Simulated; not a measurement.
# Ag2F8Au2, PBE: a self-consistent calculation at fixed positions

Program: an electronic-structure code (development build), plane waves with its own PAW datasets. The cell is strained, with displaced atoms. It was generated, and needn't be a real material.

## Input

Lengths are in Å, energies in eV and positions fractional. Keys for the starting density, mixing and convergence are left out.

```yaml
crystal:
  lattice:
    - [0.023747, 5.825881, -0.096089]
    - [5.66892, 0.023747, 0.159617]
    - [2.697263, 3.014553, -5.426965]
  atoms:
    - { symbol: Ag, position: [0.245823, 0.221677, 0.539949] }
    - { symbol: Ag, position: [0.745352, 0.806871, 0.464407] }
    - { symbol: F, position: [0.547843, 0.050465, 0.27366] }
    - { symbol: F, position: [0.026379, 0.222404, 0.235899] }
    - { symbol: F, position: [0.224513, 0.731751, 0.202746] }
    - { symbol: F, position: [0.685685, 0.568512, 0.238319] }
    - { symbol: F, position: [0.949636, 0.744035, 0.798911] }
    - { symbol: F, position: [0.433155, 0.941125, 0.758317] }
    - { symbol: F, position: [0.30597, 0.480931, 0.768657] }
    - { symbol: F, position: [0.764894, 0.270715, 0.784637] }
    - { symbol: Au, position: [0.494775, 0.957715, 0.00608] }
    - { symbol: Au, position: [0.010538, 0.503436, 0.002695] }
kpoints:
  mp_grid: { grid: [4, 4, 4], shift: [0.5, 0.0, 0.0] }
magnetization:
  spin_polarized: false
scf:
  occupations: { method: fermi_dirac }
  lower_state_search: "off"
hamiltonian:
  pseudopotentials: { kind: paw }
  xc: pbe
basis:
  ecutwfc: 420
```

## Result

- Free energy: -47933.2743 eV per cell, -3994.4395 eV per atom (its zero depends on the PAW datasets)
- Energy extrapolated to zero smearing: -47933.2731 eV per cell
- Valence electrons: 132
- k-points at the start of the run: 32
- Spin: not polarised

Electrons near each atom are the smooth valence density's integral over a sphere (radii in Å: Ag 1.40, F 0.96, Au 1.40). The spheres may overlap, only waves up to 11 Å⁻¹ are summed, and the values aren't ionic charges.

| Atom | Electrons |
|---|---|
| Ag 1 | 17.73 |
| Ag 2 | 17.82 |
| F 3 | 6.64 |
| F 4 | 6.80 |
| F 5 | 7.00 |
| F 6 | 6.69 |
| F 7 | 6.90 |
| F 8 | 6.72 |
| F 9 | 6.82 |
| F 10 | 6.70 |
| Au 11 | 18.91 |
| Au 12 | 19.37 |

Long-wave Fourier components of the smooth valence density, as the integral over the cell of the density times exp(-iG·r), in electrons:

| h k l | d, Å | Re | Im |
|---|---|---|---|
| 0 0 1 | 5.450 | 6.30 | -0.57 |
| 1 0 1 | 5.209 | 11.8 | -2.08 |
| 0 1 0 | 5.143 | 7.14 | 5.91 |
| 1 0 0 | 5.067 | -2.76 | -1.26 |
| 0 1 1 | 4.914 | -4.45 | 4.49 |
| 1 1 1 | 4.079 | -7.67 | -3.12 |
| 1 -1 0 | 4.040 | -12.6 | 7.53 |
| 1 -1 1 | 3.348 | -47.4 | -1.59 |
| 1 1 0 | 3.292 | -48.5 | -1.94 |
| 1 1 2 | 3.240 | -56.1 | 0.01 |
| 1 -1 -1 | 3.152 | -52.6 | 0.42 |
| 0 1 -1 | 3.138 | -14.2 | 8.42 |
| 1 0 2 | 3.130 | -13.7 | -1.41 |
| 1 0 -1 | 3.038 | -4.31 | -1.89 |

This state isn't known to be the ground state.
